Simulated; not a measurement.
# YNaS2, HSE06: a self-consistent calculation at fixed positions

Program: an electronic-structure code (development build), plane waves with its own PAW datasets. The cell is strained, with displaced atoms. It was generated, and needn't be a real material.

## Input

Lengths are in Å, energies in eV and positions fractional. Keys for the starting density, mixing and convergence are left out.

```yaml
crystal:
  lattice:
    - [3.813866, 0.005338, -0.001413]
    - [-1.90231, 3.311901, 0.009063]
    - [-1.907754, 1.118323, 6.448964]
  atoms:
    - { symbol: "Y", position: [0.482609, 0.465, 0.488186] }
    - { symbol: Na, position: [0.0152, 0.983585, 0.982232] }
    - { symbol: S, position: [0.229723, 0.721135, 0.727624] }
    - { symbol: S, position: [0.769486, 0.221563, 0.283671] }
kpoints:
  mp_grid: { grid: [3, 3, 2], shift: [0, 0, 0] }
magnetization:
  spin_polarized: false
scf:
  occupations: { method: fermi_dirac }
hamiltonian:
  pseudopotentials: { kind: paw }
  xc: hse06
basis:
  ecutwfc: 420
```

## Result

The hybrid ran on the mesh above. Its free energy and density were then corrected to a 6×6×3 mesh, by adding the change that a PBE run showed between the two meshes.

- Free energy: -7150.5093 eV per cell, -1787.6273 eV per atom (its zero depends on the PAW datasets)
- Valence electrons: 32
- k-points at the start of the run: 10
- Spin: not polarised

Electrons near each atom are the smooth valence density's integral over a sphere (radii in Å: Y 1.40, Na 1.40, S 1.32). The spheres may overlap, only waves up to 11 Å⁻¹ are summed, and the values aren't ionic charges.

| Atom | Electrons |
|---|---|
| Y 1 | 9.01 |
| Na 2 | 8.33 |
| S 3 | 5.50 |
| S 4 | 5.57 |

Long-wave Fourier components of the smooth valence density, as its integral over the cell times exp(-iG·r), in electrons:

| h k l | d, Å | Re | Im |
|---|---|---|---|
| 0 0 1 | 6.445 | -2.61 | 0.35 |
| 0 1 0 | 3.264 | 1.27 | -0.55 |
| 1 0 0 | 3.263 | 1.97 | -1.28 |
| 1 -1 -1 | 3.256 | 1.28 | -1.11 |
| 0 0 2 | 3.223 | 6.61 | 2.79 |
| 0 1 1 | 3.140 | 6.18 | 2.22 |
| 1 0 -1 | 3.130 | 6.29 | -1.43 |
| 1 -1 0 | 3.122 | 6.40 | -0.92 |
| 1 0 1 | 2.733 | 15.3 | 0.80 |
| 1 -1 -2 | 2.731 | 14.7 | -4.27 |
| 0 1 -1 | 2.727 | 15.4 | 1.58 |
| 0 1 2 | 2.523 | 3.24 | 0.61 |
| 1 0 -2 | 2.512 | 2.54 | -1.72 |
| 1 -1 1 | 2.507 | 3.06 | -0.62 |

This state isn't known to be the ground state.
